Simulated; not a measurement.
# KIn3Ga2Se8, PBE: a self-consistent calculation at fixed positions

Program: an electronic-structure code (development build), plane waves with its own PAW datasets. The cell is a known structure type with other elements put in, then strained and with its atoms displaced. It was generated, and needn't be a real material.

## Input

Lengths are in Å, energies in eV and positions fractional. Keys for the starting density, mixing and convergence are left out.

```yaml
crystal:
  lattice:
    - [4.186109, 6.864968, 0.016963]
    - [-3.916709, 6.70943, 0.00024]
    - [0.013467, 0.007998, 6.62442]
  atoms:
    - { symbol: K, position: [0.997173, 0.002291, 0.505196] }
    - { symbol: In, position: [0.493348, 0.503677, 0.999845] }
    - { symbol: In, position: [0.996224, 0.493748, 0.990583] }
    - { symbol: In, position: [0.490266, 0.012568, 0.000828] }
    - { symbol: Ga, position: [0.656266, 0.663667, 0.602663] }
    - { symbol: Ga, position: [0.340043, 0.322171, 0.414622] }
    - { symbol: Se, position: [0.676079, 0.653776, 0.231181] }
    - { symbol: Se, position: [0.335716, 0.329039, 0.768598] }
    - { symbol: Se, position: [0.819507, 0.364867, 0.774245] }
    - { symbol: Se, position: [0.824504, 0.8189, 0.764973] }
    - { symbol: Se, position: [0.365205, 0.807626, 0.771499] }
    - { symbol: Se, position: [0.179926, 0.633048, 0.245822] }
    - { symbol: Se, position: [0.644176, 0.1719, 0.231405] }
    - { symbol: Se, position: [0.182799, 0.184549, 0.224707] }
kpoints:
  mp_grid: { grid: [3, 3, 3], shift: [0.0, 0.0, 0.0] }
magnetization:
  spin_polarized: false
scf:
  occupations: { method: fermi_dirac }
  lower_state_search: "off"
hamiltonian:
  pseudopotentials: { kind: paw }
  xc: pbe
basis:
  ecutwfc: 420
```

## Result

- Free energy: -69657.9940 eV per cell, -4975.5710 eV per atom (its zero depends on the PAW datasets)
- Energy extrapolated to zero smearing: -69657.9934 eV per cell
- Valence electrons: 202
- k-points at the start of the run: 14
- Spin: not polarised

Electrons near each atom are the smooth valence density's integral over a sphere (radii in Å: K 1.40, In 1.40, Ga 1.40, Se 1.40). The spheres may overlap, only waves up to 11 Å⁻¹ are summed, and the values aren't ionic charges.

| Atom | Electrons |
|---|---|
| K 1 | 7.92 |
| In 2 | 11.44 |
| In 3 | 11.46 |
| In 4 | 11.44 |
| Ga 5 | 12.23 |
| Ga 6 | 12.24 |
| Se 7 | 15.07 |
| Se 8 | 15.15 |
| Se 9 | 15.17 |
| Se 10 | 15.09 |
| Se 11 | 15.15 |
| Se 12 | 15.08 |
| Se 13 | 15.09 |
| Se 14 | 15.16 |

Long-wave Fourier components of the smooth valence density, as its integral over the cell times exp(-iG·r), in electrons:

| h k l | d, Å | Re | Im |
|---|---|---|---|
| 1 0 0 | 7.076 | -24.4 | -0.05 |
| 0 1 0 | 6.837 | -25.7 | -1.93 |
| 1 1 0 | 6.783 | -24.0 | 0.07 |
| 0 0 1 | 6.624 | 20.0 | 1.78 |
| 1 0 1 | 4.847 | -23.2 | -0.30 |
| 1 0 -1 | 4.824 | 6.32 | 1.15 |
| 0 1 -1 | 4.763 | 7.74 | -0.60 |
| 0 1 1 | 4.752 | -25.4 | -2.92 |
| 1 1 1 | 4.745 | 6.20 | -1.74 |
| 1 1 -1 | 4.734 | -25.4 | -3.74 |
| 1 -1 0 | 4.049 | 19.5 | -1.23 |
| 2 1 0 | 4.016 | 19.1 | 1.55 |
| 1 2 0 | 3.884 | 19.4 | 8.80 |
| 2 0 0 | 3.538 | -24.4 | 4.04 |

This state isn't known to be the ground state.
